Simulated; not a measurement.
# Hf2Br2N2H6, PBE: a self-consistent calculation at fixed positions

Program: an electronic-structure code (development build), plane waves with its own PAW datasets. The cell is a known structure type with other elements put in, then strained and with its atoms displaced. It was generated, and needn't be a real material.

## Input

Lengths are in Å, energies in eV and positions fractional. Keys for the starting density, mixing and convergence are left out.

```yaml
crystal:
  lattice:
    - [4.203543, 0.049696, -0.038986]
    - [0.069607, 6.127789, -0.103961]
    - [-0.952651, -0.129098, 6.677702]
  atoms:
    - { symbol: Hf, position: [0.6354, 0.24188, 0.021291] }
    - { symbol: Hf, position: [0.34625, 0.741564, 0.969309] }
    - { symbol: Br, position: [0.029978, 0.241291, 0.758572] }
    - { symbol: Br, position: [0.949845, 0.748704, 0.224982] }
    - { symbol: "N", position: [0.466039, 0.250766, 0.321839] }
    - { symbol: "N", position: [0.519752, 0.741134, 0.689127] }
    - { symbol: H, position: [0.628468, 0.242816, 0.423311] }
    - { symbol: H, position: [0.380369, 0.746252, 0.571852] }
    - { symbol: H, position: [0.315689, 0.395215, 0.308943] }
    - { symbol: H, position: [0.657039, 0.882969, 0.68466] }
    - { symbol: H, position: [0.668999, 0.599576, 0.688022] }
    - { symbol: H, position: [0.342799, 0.10417, 0.315946] }
kpoints:
  mp_grid: { grid: [4, 3, 3], shift: [0.5, 0.0, 0.0] }
magnetization:
  spin_polarized: false
scf:
  occupations: { method: fermi_dirac }
hamiltonian:
  pseudopotentials: { kind: paw }
  xc: pbe
basis:
  ecutwfc: 420
```

## Result

- Free energy: -37872.3564 eV per cell, -3156.0297 eV per atom (its zero depends on the PAW datasets)
- Energy extrapolated to zero smearing: -37872.2219 eV per cell
- Valence electrons: 82
- k-points at the start of the run: 18
- Spin: not polarised

Electrons near each atom are the smooth valence density's integral over a sphere (radii in Å: Hf 1.40, Br 1.40, N 1.02, H 0.66). The spheres may overlap, only waves up to 11 Å⁻¹ are summed, and the values aren't ionic charges.

| Atom | Electrons |
|---|---|
| Hf 1 | 23.92 |
| Hf 2 | 24.01 |
| Br 3 | 6.15 |
| Br 4 | 6.17 |
| N 5 | 5.58 |
| N 6 | 5.61 |
| H 7 | 1.23 |
| H 8 | 1.18 |
| H 9 | 0.84 |
| H 10 | 0.88 |
| H 11 | 0.87 |
| H 12 | 0.90 |

Long-wave Fourier components of the smooth valence density, as its integral over the cell times exp(-iG·r), in electrons:

| h k l | d, Å | Re | Im |
|---|---|---|---|
| 0 0 1 | 6.666 | 41.3 | 1.53 |
| 0 1 0 | 6.124 | -0.10 | -0.01 |
| 0 1 -1 | 4.589 | 7.63 | 0.88 |
| 0 1 1 | 4.434 | -7.55 | 0.20 |
| 1 0 0 | 4.155 | -27.6 | -1.33 |
| 1 0 -1 | 3.791 | -23.0 | -0.48 |
| 1 1 0 | 3.467 | 26.4 | 2.97 |
| 1 -1 0 | 3.410 | -25.7 | -0.01 |
| 0 0 2 | 3.333 | 22.8 | 1.73 |
| 1 0 1 | 3.311 | -14.1 | -1.34 |
| 1 1 -1 | 3.276 | 10.6 | 1.00 |
| 1 -1 -1 | 3.172 | -10.9 | 0.65 |
| 0 2 0 | 3.062 | -48.2 | -4.40 |
| 0 1 -2 | 2.971 | 2.95 | -0.52 |

This state isn't known to be the ground state.
